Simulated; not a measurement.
# LuTe4Ag2Cs2, PBE: a self-consistent calculation at fixed positions

Program: an electronic-structure code (development build), plane waves with its own PAW datasets. The cell is a known structure type with other elements put in, at an estimated volume. It was generated, and needn't be a real material.

## Input

Lengths are in Å, energies in eV and positions fractional. Keys for the starting density, mixing and convergence are left out.

```yaml
crystal:
  lattice:
    - [6.622806, 0.0, 0.0]
    - [3.311403, -7.715752, 0.0]
    - [0.0, 0.0, -6.632982]
  atoms:
    - { symbol: Lu, position: [0.0, 0.0, 0.0] }
    - { symbol: Te, position: [0.13618, 0.21242, 0.24098] }
    - { symbol: Te, position: [0.86382, 0.78758, 0.24098] }
    - { symbol: Te, position: [0.3486, 0.78758, 0.75902] }
    - { symbol: Te, position: [0.6514, 0.21242, 0.75902] }
    - { symbol: Ag, position: [0.0, 0.0, 0.5] }
    - { symbol: Ag, position: [0.5, 0.0, 0.0] }
    - { symbol: Cs, position: [0.5, 0.5, 0.2603] }
    - { symbol: Cs, position: [0.0, 0.5, 0.7397] }
kpoints:
  mp_grid: { grid: [3, 3, 3], shift: [0.0, 0.5, 0.5] }
magnetization:
  spin_polarized: false
scf:
  occupations: { method: fermi_dirac }
  lower_state_search: "off"
hamiltonian:
  pseudopotentials: { kind: paw }
  xc: pbe
basis:
  ecutwfc: 420
```

## Result

- Free energy: -69181.8875 eV per cell, -7686.8764 eV per atom (its zero depends on the PAW datasets)
- Energy extrapolated to zero smearing: -69181.7883 eV per cell
- Valence electrons: 145
- k-points at the start of the run: 8
- Spin: not polarised

Electrons near each atom are the smooth valence density's integral over a sphere (radii in Å: Lu 1.40, Te 1.40, Ag 1.40, Cs 1.40). The spheres may overlap, only waves up to 11 Å⁻¹ are summed, and the values aren't ionic charges.

| Atom | Electrons |
|---|---|
| Lu 1 | 23.02 |
| Te 2 | 14.17 |
| Te 3 | 14.17 |
| Te 4 | 14.17 |
| Te 5 | 14.17 |
| Ag 6 | 18.01 |
| Ag 7 | 18.01 |
| Cs 8 | 6.69 |
| Cs 9 | 6.69 |

Long-wave Fourier components of the smooth valence density, as its integral over the cell times exp(-iG·r), in electrons:

| h k l | d, Å | Re | Im |
|---|---|---|---|
| 0 1 0 | 7.716 | 57.7 | 0.00 |
| 0 0 1 | 6.633 | 25.0 | 0.00 |
| 1 0 0 | 6.086 | 24.4 | 0.00 |
| 1 1 0 | 6.086 | 24.4 | 0.00 |
| 0 1 1 | 5.030 | 22.7 | 0.00 |
| 0 1 -1 | 5.030 | 22.7 | 0.00 |
| 1 0 1 | 4.484 | -10.4 | -20.1 |
| 1 0 -1 | 4.484 | -10.4 | 20.1 |
| 1 1 1 | 4.484 | -10.4 | 20.1 |
| 1 1 -1 | 4.484 | -10.4 | -20.1 |
| 1 2 0 | 4.062 | 18.8 | 0.00 |
| 1 -1 0 | 4.062 | 18.8 | 0.00 |
| 0 2 0 | 3.858 | 17.1 | 0.00 |
| 1 2 1 | 3.464 | -9.27 | 45.9 |

This state isn't known to be the ground state.
